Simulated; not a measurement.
# O7Zn2V2, a composed functional +U: a self-consistent calculation at fixed positions

Program: an electronic-structure code (development build), plane waves with its own PAW datasets. The cell is strained, with displaced atoms. It was generated, and needn't be a real material.

## Input

Lengths are in Å, energies in eV and positions fractional. Keys for the starting density, mixing and convergence are left out.

```yaml
crystal:
  lattice:
    - [3.65830588, 4.13700974, 0.04819803]
    - [3.73629604, -4.20107342, -0.13071528]
    - [1.73994348, -0.11589182, -4.75929532]
  atoms:
    - { symbol: O, position: [0.40910239, 0.40914565, 0.78706272] }
    - { symbol: O, position: [0.59352412, 0.59111117, 0.19928382] }
    - { symbol: O, position: [0.36936779, 0.06328243, 0.29468218] }
    - { symbol: O, position: [0.93631593, 0.63052421, 0.71317684] }
    - { symbol: O, position: [0.637515, 0.9379648, 0.70638794] }
    - { symbol: O, position: [0.05918073, 0.36274975, 0.2907938] }
    - { symbol: Zn, position: [0.31285772, 0.67174636, 0.49471688] }
    - { symbol: Zn, position: [0.68411379, 0.31997027, 0.49496907] }
    - { symbol: V, position: [0.21176824, 0.2204987, 0.09718165], spin: 2.0 }
    - { symbol: V, position: [0.78847786, 0.79148946, 0.90029301], spin: 2.0 }
    - { symbol: O, position: [0.99731184, 0.00787781, 0.00111282] }
kpoints:
  mp_grid: { grid: [4, 4, 4], shift: [0.0, 0.5, 0.0] }
magnetization:
  spin_polarized: true
scf:
  occupations: { method: fermi_dirac }
hamiltonian:
  pseudopotentials: { kind: paw }
  xc: { exchange: { rpw86: 0.34, b88: 0.66 }, correlation: pbe }
  hubbard:
    projectors: all-electron-ortho-atomic
    sites: [{ species: V, l: d, u_eff: 3.4 }]
basis:
  ecutwfc: 420
```

## Result

- Free energy: -16505.3441 eV per cell, -1500.4858 eV per atom (its zero depends on the PAW datasets)
- Energy extrapolated to zero smearing: -16505.3441 eV per cell
- Valence electrons: 92
- k-points at the start of the run: 32
- Spin: collinear, with every site's spin moment under 0.01 μB

Electrons near each atom are the smooth valence density's integral over a sphere (radii in Å: O 0.95, Zn 1.40, V 1.40). The spheres may overlap, only waves up to 11 Å⁻¹ are summed, and the values aren't ionic charges.

| Atom | Electrons |
|---|---|
| O 1 | 5.77 |
| O 2 | 5.78 |
| O 3 | 5.79 |
| O 4 | 5.76 |
| O 5 | 5.88 |
| O 6 | 5.82 |
| Zn 7 | 11.21 |
| Zn 8 | 11.22 |
| V 9 | 15.27 |
| V 10 | 15.42 |
| O 11 | 5.75 |

Long-wave Fourier components of the smooth valence density, as the integral over the cell of the density times exp(-iG·r), in electrons:

| h k l | d, Å | Re | Im |
|---|---|---|---|
| 0 1 0 | 5.327 | -5.46 | -0.87 |
| 1 0 0 | 5.316 | -3.80 | 0.40 |
| 0 0 1 | 4.736 | -0.35 | -0.37 |
| 0 1 1 | 4.223 | -3.04 | 0.52 |
| 1 -1 0 | 4.166 | 16.0 | 1.24 |
| 1 0 1 | 4.065 | -3.01 | 0.59 |
| 1 1 0 | 3.458 | -6.80 | 0.95 |
| 1 1 1 | 3.429 | -41.5 | -1.13 |
| 1 -1 -1 | 3.196 | 33.4 | -0.11 |
| 1 0 -1 | 3.172 | 26.8 | 0.10 |
| 0 1 -1 | 3.108 | 26.9 | -0.22 |
| 1 -1 1 | 3.064 | 33.0 | 1.13 |
| 0 2 1 | 2.691 | -6.59 | 1.41 |
| 0 2 0 | 2.663 | -10.4 | 0.01 |

This state isn't known to be the ground state.
